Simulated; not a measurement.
# LiTi, r2SCAN +U: a self-consistent calculation at fixed positions

Program: an electronic-structure code (development build), plane waves with its own PAW datasets. The cell is a crystal's, with a point defect. It was generated, and needn't be a real material.

## Input

Lengths are in Å, energies in eV and positions fractional. Keys for the starting density, mixing and convergence are left out.

```yaml
crystal:
  lattice:
    - [-0.068072, 2.280172, 2.237104]
    - [2.208261, -0.047285, 2.216317]
    - [2.188826, 2.23995, -0.02785]
  atoms:
    - { symbol: Li, position: [0.002412, 0.038556, 0.983827] }
    - { symbol: Ti, position: [0.505045, 0.503388, 0.498167] }
kpoints:
  mp_grid: { grid: [7, 7, 7], shift: [0.5, 0.5, 0.5] }
magnetization:
  spin_polarized: false
scf:
  occupations: { method: fermi_dirac }
  lower_state_search: "off"
hamiltonian:
  pseudopotentials: { kind: paw }
  xc: r2scan
  hubbard:
    projectors: all-electron-ortho-atomic
    sites: [{ species: Ti, l: d, u_eff: 3.19 }]
basis:
  ecutwfc: 500
```

## Result

- Free energy: -2703.1772 eV per cell, -1351.5886 eV per atom (its zero depends on the PAW datasets)
- Energy extrapolated to zero smearing: -2703.1413 eV per cell
- Valence electrons: 15
- k-points at the start of the run: 172
- Spin: not polarised

Electrons near each atom are the smooth valence density's integral over a sphere (radii in Å: Li 1.40, Ti 1.40). The spheres may overlap, only waves up to 11 Å⁻¹ are summed, and the values aren't ionic charges.

| Atom | Electrons |
|---|---|
| Li 1 | 4.04 |
| Ti 2 | 11.03 |

Eigenvalues of the Hubbard occupation matrices (for one spin):

- Ti 2 3d: 0.06 0.28 0.33 0.41 0.51

Long-wave Fourier components of the smooth valence density, as its integral over the cell times exp(-iG·r), in electrons:

| h k l | d, Å | Re | Im |
|---|---|---|---|
| 1 0 0 | 2.650 | -4.81 | 0.18 |
| 0 1 0 | 2.617 | -4.78 | -0.26 |
| 0 0 1 | 2.588 | -4.70 | 0.09 |
| 1 1 1 | 2.545 | -4.61 | 0.01 |
| 1 0 1 | 2.282 | 7.04 | 0.02 |
| 1 1 0 | 2.240 | 6.87 | -0.66 |
| 0 1 1 | 2.231 | 6.87 | -0.26 |
| 1 -1 0 | 1.627 | 4.72 | 0.25 |
| 0 1 -1 | 1.602 | 4.68 | -0.54 |
| 1 0 -1 | 1.598 | 4.89 | -0.30 |
| 2 1 1 | 1.596 | 4.70 | -0.47 |
| 1 1 2 | 1.565 | 4.54 | -0.17 |
| 1 2 1 | 1.564 | 4.64 | -0.70 |
| 2 0 1 | 1.387 | -1.37 | 0.21 |

This state isn't known to be the ground state.
